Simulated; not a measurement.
# PtCoF6, r2SCAN +U: a self-consistent calculation at fixed positions

Program: an electronic-structure code (development build), plane waves with its own PAW datasets. The cell is strained, with displaced atoms. It was generated, and needn't be a real material.

## Input

Lengths are in Å, energies in eV and positions fractional. Keys for the starting density, mixing and convergence are left out.

```yaml
crystal:
  lattice:
    - [4.878274, -0.026065, 0.128072]
    - [-2.461711, 4.163867, -0.130777]
    - [0.13296, -2.838171, 4.613749]
  atoms:
    - { symbol: Pt, position: [0.99353, 0.984159, 0.990344] }
    - { symbol: Co, position: [0.50201, 0.004616, 0.506692] }
    - { symbol: F, position: [0.234401, 0.891484, 0.754819] }
    - { symbol: F, position: [0.865844, 0.110117, 0.749128] }
    - { symbol: F, position: [0.620741, 0.488226, 0.742889] }
    - { symbol: F, position: [0.769635, 0.128396, 0.237826] }
    - { symbol: F, position: [0.119053, 0.888593, 0.2663] }
    - { symbol: F, position: [0.366742, 0.511505, 0.248187] }
kpoints:
  mp_grid: { grid: [5, 5, 4], shift: [0.5, 0.5, 0.5] }
magnetization:
  spin_polarized: true
scf:
  occupations: { method: gaussian, width: 0.0297 }
hamiltonian:
  pseudopotentials: { kind: paw }
  xc: r2scan
  hubbard:
    projectors: all-electron-ortho-atomic
    sites: [{ species: Co, l: d, u_eff: 1.59 }]
basis:
  ecutwfc: 500
```

## Result

- Free energy: -22522.0209 eV per cell, -2815.2526 eV per atom (its zero depends on the PAW datasets)
- Energy extrapolated to zero smearing: -22522.0209 eV per cell
- Valence electrons: 77
- k-points at the start of the run: 50
- Spin: collinear
- Total spin moment of the cell: about 3.0 μB

Electrons near each atom are the smooth valence density's integral over a sphere (radii in Å: Pt 1.40, Co 1.39, F 0.96). The spheres may overlap, only waves up to 11 Å⁻¹ are summed, and the values aren't ionic charges. The spin moments are the program's own, from other spheres that don't overlap.

| Atom | Electrons | Spin moment, μB |
|---|---|---|
| Pt 1 | 18.39 | 0.04 |
| Co 2 | 17.42 | 2.47 |
| F 3 | 6.96 | 0.03 |
| F 4 | 6.79 | 0.03 |
| F 5 | 6.87 | 0.04 |
| F 6 | 6.89 | 0.03 |
| F 7 | 6.76 | 0.03 |
| F 8 | 6.82 | 0.04 |

Eigenvalues of the Hubbard occupation matrices (spin up; spin down):

- Co 2 3d: 0.96 0.98 1.00 1.00 1.00; 0.06 0.09 0.13 0.96 0.98

Long-wave Fourier components of the smooth valence density, as the integral over the cell of the density times exp(-iG·r), in electrons:

| h k l | d, Å | Re | Im |
|---|---|---|---|
| 0 0 1 | 4.563 | -0.80 | 1.43 |
| 1 0 0 | 4.034 | 0.51 | 0.75 |
| 0 1 -1 | 4.006 | -1.22 | -0.85 |
| 1 -1 0 | 3.965 | 0.63 | -0.99 |
| 1 -1 1 | 3.693 | 32.0 | 0.99 |
| 1 0 -1 | 3.526 | 30.0 | 1.43 |
| 0 1 0 | 3.500 | 30.9 | 0.30 |
| 1 0 1 | 2.687 | 16.6 | -0.04 |
| 0 1 -2 | 2.681 | 17.6 | -0.11 |
| 1 -1 -1 | 2.582 | 14.3 | 0.17 |
| 2 -1 0 | 2.437 | 5.98 | -0.91 |
| 1 -2 1 | 2.416 | 5.72 | -1.06 |
| 1 1 -1 | 2.396 | 7.58 | 1.20 |
| 1 -1 2 | 2.363 | -2.27 | 1.28 |

This state isn't known to be the ground state.
